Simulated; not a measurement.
# TlS2Co2, ωPBEh: a self-consistent calculation at fixed positions

Program: an electronic-structure code (development build), plane waves with its own PAW datasets. The cell is a known structure type with other elements put in, at an estimated volume. It was generated, and needn't be a real material.

## Input

Lengths are in Å, energies in eV and positions fractional. Keys for the starting density, mixing and convergence are left out.

```yaml
crystal:
  lattice:
    - [0.0, 3.708818, 0.0]
    - [3.708818, 0.0, 0.0]
    - [1.854409, 1.854409, -6.505049]
  atoms:
    - { symbol: Tl, position: [0.0, 0.0, 0.0] }
    - { symbol: S, position: [0.3537, 0.3537, 0.2926] }
    - { symbol: S, position: [0.6463, 0.6463, 0.7074] }
    - { symbol: Co, position: [0.75, 0.25, 0.5] }
    - { symbol: Co, position: [0.25, 0.75, 0.5] }
kpoints:
  mp_grid: { grid: [3, 3, 2], shift: [0, 0, 0] }
magnetization:
  spin_polarized: false
scf:
  occupations: { method: fermi_dirac }
hamiltonian:
  pseudopotentials: { kind: paw }
  xc: wpbeh
basis:
  ecutwfc: 420
```

## Result

The hybrid ran on the mesh above. Its free energy and density were then corrected to a 5×5×3 mesh, by adding the change that a PBE run showed between the two meshes.

- Free energy: -23491.3934 eV per cell, -4698.2787 eV per atom (its zero depends on the PAW datasets)
- Valence electrons: 59
- k-points at the start of the run: 8
- Spin: not polarised

Electrons near each atom are the smooth valence density's integral over a sphere (radii in Å: Tl 1.40, S 1.32, Co 1.39). The spheres may overlap, only waves up to 11 Å⁻¹ are summed, and the values aren't ionic charges.

| Atom | Electrons |
|---|---|
| Tl 1 | 11.22 |
| S 2 | 5.46 |
| S 3 | 5.46 |
| Co 4 | 17.03 |
| Co 5 | 17.03 |

Long-wave Fourier components of the smooth valence density, as its integral over the cell times exp(-iG·r), in electrons:

| h k l | d, Å | Re | Im |
|---|---|---|---|
| 0 0 1 | 6.505 | -23.2 | 0.00 |
| 0 1 0 | 3.567 | 4.05 | 0.00 |
| 0 1 1 | 3.567 | 4.05 | 0.00 |
| 1 0 0 | 3.567 | 4.05 | 0.00 |
| 1 0 1 | 3.567 | 4.05 | 0.00 |
| 0 0 2 | 3.252 | 28.6 | 0.00 |
| 0 1 2 | 2.819 | 10.7 | 0.00 |
| 0 1 -1 | 2.819 | 10.6 | 0.00 |
| 1 0 2 | 2.819 | 10.7 | 0.00 |
| 1 0 -1 | 2.819 | 10.6 | 0.00 |
| 1 1 1 | 2.623 | -13.5 | 0.00 |
| 1 -1 0 | 2.623 | -13.5 | 0.00 |
| 1 1 0 | 2.432 | 26.8 | 0.00 |
| 1 1 2 | 2.432 | 26.8 | 0.00 |

This state isn't known to be the ground state.
